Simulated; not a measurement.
# Er2F2S2, PBE with spin-orbit coupling: a self-consistent calculation at fixed positions

Program: an electronic-structure code (development build), plane waves with its own PAW datasets. The cell is a known structure type with other elements put in, at an estimated volume. It was generated, and needn't be a real material.

## Input

Lengths are in Å, energies in eV and positions fractional. Keys for the starting density, mixing and convergence are left out.

```yaml
crystal:
  lattice:
    - [3.873357, 0.0, 0.0]
    - [0.0, 3.873357, 0.0]
    - [0.0, 0.0, 6.809881]
  atoms:
    - { symbol: Er, position: [0.25, 0.25, 0.2303], spin: 3, spin_axis: [1.0, 0.0, 0.0] }
    - { symbol: Er, position: [0.75, 0.75, 0.7697], spin: 3, spin_axis: [1.0, 0.0, 0.0] }
    - { symbol: F, position: [0.75, 0.25, 0.0] }
    - { symbol: F, position: [0.25, 0.75, 0.0] }
    - { symbol: S, position: [0.25, 0.25, 0.6478] }
    - { symbol: S, position: [0.75, 0.75, 0.3522] }
kpoints:
  mp_grid: { grid: [5, 5, 3], shift: [0.5, 0.5, 0.5] }
magnetization:
  noncollinear: true
  spin_orbit: true
scf:
  occupations: { method: methfessel_paxton, width: 0.1943 }
hamiltonian:
  pseudopotentials: { kind: paw_fr }
  xc: pbe
basis:
  ecutwfc: 420
```

## Result

- Free energy: -27634.7701 eV per cell, -4605.7950 eV per atom (its zero depends on the PAW datasets)
- Energy extrapolated to zero smearing: -27634.7802 eV per cell
- Valence electrons: 70
- k-points at the start of the run: 18
- Spin: spinor wavefunctions
- Total spin moment of the cell: about (5.3, 0.0, 0.0) μB

Electrons near each atom are the smooth valence density's integral over a sphere (radii in Å: Er 1.40, F 0.96, S 1.32). The spheres may overlap, only waves up to 11 Å⁻¹ are summed, and the values aren't ionic charges. The spin moments are the program's own, under a smooth weight round each atom that overlaps its neighbours', so an atom can show some of a neighbour's spin and they needn't add up to the total.

| Atom | Electrons | Spin moment (x, y, z), μB |
|---|---|---|
| Er 1 | 19.73 | 2.41, 0.00, 0.00 |
| Er 2 | 19.73 | 2.41, 0.00, 0.00 |
| F 3 | 6.71 | 0.03, 0.00, 0.00 |
| F 4 | 6.71 | 0.03, 0.00, 0.00 |
| S 5 | 5.37 | 0.10, 0.00, 0.00 |
| S 6 | 5.37 | 0.10, 0.00, 0.00 |

Long-wave Fourier components of the smooth valence density, as its integral over the cell times exp(-iG·r), in electrons:

| h k l | d, Å | Re | Im |
|---|---|---|---|
| 0 0 1 | 6.810 | 12.0 | 0.00 |
| 0 0 2 | 3.405 | -20.3 | 0.00 |
| 0 1 1 | 3.367 | -25.4 | 0.00 |
| 0 1 -1 | 3.367 | 25.4 | 0.00 |
| 1 0 1 | 3.367 | -25.4 | 0.00 |
| 1 0 -1 | 3.367 | 25.4 | 0.00 |
| 1 1 0 | 2.739 | -21.1 | 0.00 |
| 1 -1 0 | 2.739 | 21.1 | 0.00 |
| 0 1 2 | 2.557 | -9.95 | 0.00 |
| 0 1 -2 | 2.557 | 9.95 | 0.00 |
| 1 0 2 | 2.557 | -9.94 | 0.00 |
| 1 0 -2 | 2.557 | 9.94 | 0.00 |
| 1 1 1 | 2.541 | 9.01 | 0.00 |
| 1 1 -1 | 2.541 | 9.01 | 0.00 |

This state isn't known to be the ground state. An open f shell has many self-consistent states, and a run often ends in a higher one.
